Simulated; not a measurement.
# MnKCs2F6, PBE: a self-consistent calculation at fixed positions

Program: an electronic-structure code (development build), plane waves with its own PAW datasets. The cell is strained, with displaced atoms. It was generated, and needn't be a real material.

## Input

Lengths are in Å, energies in eV and positions fractional. Keys for the starting density, mixing and convergence are left out.

```yaml
crystal:
  lattice:
    - [0.064676, 4.645187, 4.646138]
    - [4.635928, 0.09741, 4.613404]
    - [4.670863, 4.647388, 0.062475]
  atoms:
    - { symbol: Mn, position: [0.001363, 0.009158, 0.99702] }
    - { symbol: K, position: [0.518307, 0.48344, 0.487379] }
    - { symbol: Cs, position: [0.249278, 0.248317, 0.25444] }
    - { symbol: Cs, position: [0.745029, 0.736318, 0.75511] }
    - { symbol: F, position: [0.224503, 0.193442, 0.791562] }
    - { symbol: F, position: [0.80857, 0.787467, 0.192651] }
    - { symbol: F, position: [0.777004, 0.223044, 0.226631] }
    - { symbol: F, position: [0.203967, 0.809002, 0.77206] }
    - { symbol: F, position: [0.211743, 0.796952, 0.213226] }
    - { symbol: F, position: [0.800793, 0.207452, 0.779488] }
kpoints:
  mp_grid: { grid: [4, 4, 4], shift: [0.5, 0.0, 0.5] }
magnetization:
  spin_polarized: false
scf:
  occupations: { method: gaussian, width: 0.18 }
  lower_state_search: "off"
hamiltonian:
  pseudopotentials: { kind: paw }
  xc: pbe
basis:
  ecutwfc: 420
```

## Result

- Free energy: -21637.0144 eV per cell, -2163.7014 eV per atom (its zero depends on the PAW datasets)
- Energy extrapolated to zero smearing: -21636.8775 eV per cell
- Valence electrons: 84
- k-points at the start of the run: 32
- Spin: not polarised

Electrons near each atom are the smooth valence density's integral over a sphere (radii in Å: Mn 1.40, K 1.40, Cs 1.40, F 0.96). The spheres may overlap, only waves up to 11 Å⁻¹ are summed, and the values aren't ionic charges.

| Atom | Electrons |
|---|---|
| Mn 1 | 15.16 |
| K 2 | 7.87 |
| Cs 3 | 6.69 |
| Cs 4 | 6.69 |
| F 5 | 6.70 |
| F 6 | 6.69 |
| F 7 | 6.68 |
| F 8 | 6.68 |
| F 9 | 6.68 |
| F 10 | 6.69 |

Long-wave Fourier components of the smooth valence density, as its integral over the cell times exp(-iG·r), in electrons:

| h k l | d, Å | Re | Im |
|---|---|---|---|
| 1 1 1 | 5.405 | 14.7 | -1.23 |
| 0 0 1 | 5.308 | 14.4 | -0.08 |
| 1 0 0 | 5.305 | 15.7 | 0.38 |
| 0 1 0 | 5.254 | 16.3 | -1.65 |
| 0 1 1 | 4.620 | 21.9 | 3.21 |
| 1 1 0 | 4.598 | 23.0 | -2.33 |
| 1 0 1 | 4.596 | 22.5 | 0.33 |
| 1 1 2 | 3.294 | 13.2 | 1.62 |
| 2 1 1 | 3.284 | 14.6 | 1.49 |
| 1 2 1 | 3.269 | 14.3 | 0.67 |
| 1 0 -1 | 3.249 | 14.1 | -0.84 |
| 1 -1 0 | 3.224 | 14.4 | -4.09 |
| 0 1 -1 | 3.217 | 14.6 | -1.05 |
| 1 2 2 | 2.810 | 2.67 | -1.00 |

This state isn't known to be the ground state.
